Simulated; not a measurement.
# NaO2Cu3, r2SCAN50: a self-consistent calculation at fixed positions

Program: an electronic-structure code (development build), plane waves with its own PAW datasets. The cell is a known structure type with other elements put in, at an estimated volume. It was generated, and needn't be a real material.

## Input

Lengths are in Å, energies in eV and positions fractional. Keys for the starting density, mixing and convergence are left out.

```yaml
crystal:
  lattice:
    - [2.40154777, 4.15960058, 0.0]
    - [-2.40154777, 4.15960058, 0.0]
    - [0.0, 0.0, 4.97875249]
  atoms:
    - { symbol: Na, position: [0.0, 0.0, 0.5] }
    - { symbol: O, position: [0.3333, 0.3334, 0.19] }
    - { symbol: O, position: [0.6667, 0.6666, 0.81] }
    - { symbol: Cu, position: [0.5, 0.0, 0.0], spin: 1.0 }
    - { symbol: Cu, position: [0.5, 0.5, 0.0], spin: 1.0 }
    - { symbol: Cu, position: [0.0, 0.5, 0.0], spin: 1.0 }
kpoints:
  mp_grid: { grid: [3, 3, 2], shift: [0, 0, 0] }
magnetization:
  spin_polarized: true
scf:
  occupations: { method: gaussian, width: 0.0523 }
hamiltonian:
  pseudopotentials: { kind: paw }
  xc: r2scan50
basis:
  ecutwfc: 500
```

## Result

The hybrid ran on the mesh above. Its free energy and density were then corrected to a 4×4×4 mesh, by adding the change that an r2SCAN run showed between the two meshes.

- Free energy: -22502.1025 eV per cell, -3750.3504 eV per atom (its zero depends on the PAW datasets)
- Valence electrons: 78
- k-points at the start of the run: 8
- Spin: collinear, with every site's spin moment under 0.01 μB

Electrons near each atom are the smooth valence density's integral over a sphere (radii in Å: Na 1.40, O 0.95, Cu 1.40). The spheres may overlap, only waves up to 11 Å⁻¹ are summed, and the values aren't ionic charges.

| Atom | Electrons |
|---|---|
| Na 1 | 7.96 |
| O 2 | 6.07 |
| O 3 | 6.07 |
| Cu 4 | 20.30 |
| Cu 5 | 20.31 |
| Cu 6 | 20.31 |

Long-wave Fourier components of the smooth valence density, as its integral over the cell times exp(-iG·r), in electrons:

| h k l | d, Å | Re | Im |
|---|---|---|---|
| 0 0 1 | 4.979 | 47.5 | 0.00 |
| 0 1 0 | 4.160 | -14.3 | 0.00 |
| 1 0 0 | 4.160 | -14.3 | 0.00 |
| 1 1 0 | 4.160 | -14.3 | 0.00 |
| 0 1 1 | 3.192 | -31.0 | 0.00 |
| 0 1 -1 | 3.192 | -15.9 | 0.00 |
| 1 0 1 | 3.192 | -31.0 | 0.00 |
| 1 0 -1 | 3.192 | -15.9 | 0.00 |
| 1 1 1 | 3.192 | -15.9 | 0.00 |
| 1 1 -1 | 3.192 | -31.0 | 0.00 |
| 0 0 2 | 2.489 | 40.3 | 0.00 |
| 1 -1 0 | 2.401 | 0.49 | 0.00 |
| 1 2 0 | 2.401 | 0.49 | 0.00 |
| 2 1 0 | 2.401 | 0.49 | 0.00 |

This state isn't known to be the ground state.
